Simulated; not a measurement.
# Ga4Cl8H4, a composed functional: a self-consistent calculation at fixed positions

Program: an electronic-structure code (development build), plane waves with its own PAW datasets. The cell is strained, with displaced atoms. It was generated, and needn't be a real material.

## Input

Lengths are in Å, energies in eV and positions fractional. Keys for the starting density, mixing and convergence are left out.

```yaml
crystal:
  lattice:
    - [6.130196, -0.001224, -0.031319]
    - [3.066275, -5.861934, -0.026714]
    - [0.650186, -0.018426, -9.872691]
  atoms:
    - { symbol: Ga, position: [0.325083, 0.743605, 0.421751] }
    - { symbol: Ga, position: [0.917717, 0.730907, 0.073723] }
    - { symbol: Ga, position: [0.675648, 0.246715, 0.568487] }
    - { symbol: Ga, position: [0.08131, 0.263804, 0.919868] }
    - { symbol: Cl, position: [0.974907, 0.796301, 0.417236] }
    - { symbol: Cl, position: [0.259535, 0.776674, 0.076321] }
    - { symbol: Cl, position: [0.036753, 0.233434, 0.584668] }
    - { symbol: Cl, position: [0.745713, 0.21628, 0.915758] }
    - { symbol: Cl, position: [0.433671, 0.629646, 0.646606] }
    - { symbol: Cl, position: [0.907625, 0.646576, 0.851244] }
    - { symbol: Cl, position: [0.556708, 0.365065, 0.349153] }
    - { symbol: Cl, position: [0.075016, 0.35496, 0.150222] }
    - { symbol: H, position: [0.420834, 0.883608, 0.355771] }
    - { symbol: H, position: [0.695584, 0.889919, 0.138152] }
    - { symbol: H, position: [0.58344, 0.120116, 0.632966] }
    - { symbol: H, position: [0.301774, 0.10594, 0.871775] }
kpoints:
  mp_grid: { grid: [4, 3, 2], shift: [0.0, 0.0, 0.0] }
magnetization:
  spin_polarized: false
scf:
  occupations: { method: fermi_dirac, width: 0.0224 }
  lower_state_search: "off"
hamiltonian:
  pseudopotentials: { kind: paw }
  xc: { exchange: r2scan, correlation: pbesol }
basis:
  ecutwfc: 500
```

## Result

- Free energy: -23951.9672 eV per cell, -1496.9979 eV per atom (its zero depends on the PAW datasets)
- Energy extrapolated to zero smearing: -23951.9672 eV per cell
- Valence electrons: 112
- k-points at the start of the run: 14
- Spin: not polarised

Electrons near each atom are the smooth valence density's integral over a sphere (radii in Å: Ga 1.40, Cl 1.28, H 0.66). The spheres may overlap, only waves up to 11 Å⁻¹ are summed, and the values aren't ionic charges.

| Atom | Electrons |
|---|---|
| Ga 1 | 12.60 |
| Ga 2 | 12.35 |
| Ga 3 | 12.42 |
| Ga 4 | 12.39 |
| Cl 5 | 6.40 |
| Cl 6 | 6.25 |
| Cl 7 | 6.27 |
| Cl 8 | 6.26 |
| Cl 9 | 6.27 |
| Cl 10 | 6.27 |
| Cl 11 | 6.28 |
| Cl 12 | 6.27 |
| H 13 | 0.74 |
| H 14 | 0.76 |
| H 15 | 0.81 |
| H 16 | 0.81 |

Long-wave Fourier components of the smooth valence density, as its integral over the cell times exp(-iG·r), in electrons:

| h k l | d, Å | Re | Im |
|---|---|---|---|
| 0 0 1 | 9.869 | -0.08 | -0.10 |
| 0 1 0 | 5.861 | -10.2 | -0.29 |
| 1 1 0 | 5.422 | 16.1 | 0.24 |
| 1 0 0 | 5.421 | 17.1 | -0.13 |
| 0 1 1 | 5.048 | 17.5 | 0.89 |
| 0 1 -1 | 5.031 | -20.1 | 0.82 |
| 0 0 2 | 4.935 | 29.8 | 1.41 |
| 1 1 1 | 4.887 | -23.5 | -2.35 |
| 1 0 1 | 4.879 | 19.5 | 1.28 |
| 1 0 -1 | 4.634 | 35.6 | -0.14 |
| 1 1 -1 | 4.628 | -38.8 | -0.12 |
| 0 1 2 | 3.782 | 3.38 | 1.05 |
| 1 1 2 | 3.773 | 15.6 | 2.85 |
| 0 1 -2 | 3.768 | 3.78 | -0.68 |

This state isn't known to be the ground state.
